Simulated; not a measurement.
# Ge4, a composed functional: a self-consistent calculation at fixed positions

Program: an electronic-structure code (development build), plane waves with its own PAW datasets. The cell is a known structure type with other elements put in, then strained and with its atoms displaced. It was generated, and needn't be a real material.

## Input

Lengths are in Å, energies in eV and positions fractional. Keys for the starting density, mixing and convergence are left out.

```yaml
crystal:
  lattice:
    - [4.394728, -0.048466, -0.07975]
    - [-0.048466, 4.319639, -0.117018]
    - [-0.076477, -0.112215, 4.132548]
  atoms:
    - { symbol: Ge, position: [0.009432, 0.54985, 0.473565] }
    - { symbol: Ge, position: [0.513215, 0.034885, 0.497478] }
    - { symbol: Ge, position: [0.989489, 0.972632, 0.978364] }
    - { symbol: Ge, position: [0.486911, 0.542705, 0.021113] }
kpoints:
  mp_grid: { grid: [3, 3, 3], shift: [0, 0, 0] }
magnetization:
  spin_polarized: false
scf:
  occupations: { method: methfessel_paxton, width: 0.0493 }
hamiltonian:
  pseudopotentials: { kind: paw }
  xc:
    exchange: pbe
    correlation: pbe
    exx: { coeff: 0.389, omega: 0.136 }
basis:
  ecutwfc: 420
```

## Result

The hybrid ran on the mesh above. Its free energy and density were then corrected to a 4×4×4 mesh, by adding the change that a PBE run showed between the two meshes.

- Free energy: -17183.1914 eV per cell, -4295.7978 eV per atom (its zero depends on the PAW datasets)
- Valence electrons: 56
- k-points at the start of the run: 14
- Spin: not polarised

Electrons near each atom are the smooth valence density's integral over a sphere (radii in Å: Ge 1.40). The spheres may overlap, only waves up to 11 Å⁻¹ are summed, and the values aren't ionic charges.

| Atom | Electrons |
|---|---|
| Ge 1 | 12.70 |
| Ge 2 | 12.66 |
| Ge 3 | 12.73 |
| Ge 4 | 12.65 |

Long-wave Fourier components of the smooth valence density, as its integral over the cell times exp(-iG·r), in electrons:

| h k l | d, Å | Re | Im |
|---|---|---|---|
| 1 0 0 | 4.392 | 0.05 | 0.09 |
| 0 1 0 | 4.314 | 0.52 | 5.99 |
| 0 0 1 | 4.126 | -0.03 | -1.99 |
| 1 -1 0 | 3.115 | -0.23 | -1.46 |
| 0 1 -1 | 3.067 | -0.73 | -0.57 |
| 1 0 -1 | 3.065 | 0.40 | -1.54 |
| 1 1 0 | 3.042 | 0.68 | 6.93 |
| 1 0 1 | 2.952 | -0.16 | 0.73 |
| 0 1 1 | 2.903 | 0.41 | 7.05 |
| 1 1 -1 | 2.527 | 32.8 | -6.71 |
| 1 -1 1 | 2.502 | 33.2 | 6.90 |
| 1 -1 -1 | 2.471 | 32.6 | 3.68 |
| 1 1 1 | 2.376 | 31.6 | -3.60 |
| 2 0 0 | 2.196 | 31.0 | 0.09 |

This state isn't known to be the ground state.
